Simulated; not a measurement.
# Ba2ZnP2F2, r2SCAN: a self-consistent calculation at fixed positions

Program: an electronic-structure code (development build), plane waves with its own PAW datasets. The cell is a crystal's, with a point defect. It was generated, and needn't be a real material.

## Input

Lengths are in Å, energies in eV and positions fractional. Keys for the starting density, mixing and convergence are left out.

```yaml
crystal:
  lattice:
    - [4.130246, 0.036935, -0.085148]
    - [0.036935, 3.87349, 0.045635]
    - [-0.193748, 0.10384, 9.43015]
  atoms:
    - { symbol: Ba, position: [0.251142, 0.21692, 0.324] }
    - { symbol: Ba, position: [0.756383, 0.754844, 0.654127] }
    - { symbol: Zn, position: [0.247577, 0.760019, 0.995015] }
    - { symbol: P, position: [0.756221, 0.721135, 0.159836] }
    - { symbol: P, position: [0.284252, 0.287574, 0.85194] }
    - { symbol: F, position: [0.269877, 0.796012, 0.486573] }
    - { symbol: F, position: [0.752713, 0.232162, 0.505085] }
kpoints:
  mp_grid: { grid: [4, 5, 2], shift: [0.5, 0.0, 0.0] }
magnetization:
  spin_polarized: false
scf:
  occupations: { method: fermi_dirac }
  lower_state_search: "off"
hamiltonian:
  pseudopotentials: { kind: paw }
  xc: r2scan
total_charge: 2
basis:
  ecutwfc: 500
```

## Result

- Free energy: -18413.1713 eV per cell, -2630.4530 eV per atom (its zero depends on the PAW datasets)
- Energy extrapolated to zero smearing: -18413.0838 eV per cell
- Valence electrons: 54
- k-points at the start of the run: 20
- Spin: not polarised

Electrons near each atom are the smooth valence density's integral over a sphere (radii in Å: Ba 1.40, Zn 1.40, P 1.39, F 0.96). The spheres may overlap, only waves up to 11 Å⁻¹ are summed, and the values aren't ionic charges.

| Atom | Electrons |
|---|---|
| Ba 1 | 7.39 |
| Ba 2 | 7.36 |
| Zn 3 | 11.20 |
| P 4 | 3.92 |
| P 5 | 4.01 |
| F 6 | 6.76 |
| F 7 | 6.74 |

Long-wave Fourier components of the smooth valence density, as its integral over the cell times exp(-iG·r), in electrons:

| h k l | d, Å | Re | Im |
|---|---|---|---|
| 0 0 1 | 9.422 | -6.15 | -0.81 |
| 0 0 2 | 4.711 | 14.9 | 0.64 |
| 1 0 0 | 4.127 | -0.85 | -9.64 |
| 0 1 0 | 3.872 | 3.11 | 9.36 |
| 1 0 -1 | 3.839 | 5.30 | -9.95 |
| 1 0 1 | 3.724 | -4.28 | -10.3 |
| 0 1 1 | 3.611 | -6.59 | 7.77 |
| 0 1 -1 | 3.553 | 0.82 | 9.52 |
| 1 0 -2 | 3.170 | -12.3 | -7.09 |
| 0 0 3 | 3.141 | 1.15 | 1.87 |
| 1 0 2 | 3.042 | 10.7 | -8.36 |
| 0 1 2 | 3.026 | 9.78 | 9.22 |
| 0 1 -2 | 2.958 | -4.41 | 7.87 |
| 1 1 0 | 2.851 | 9.52 | -1.99 |

This state isn't known to be the ground state.
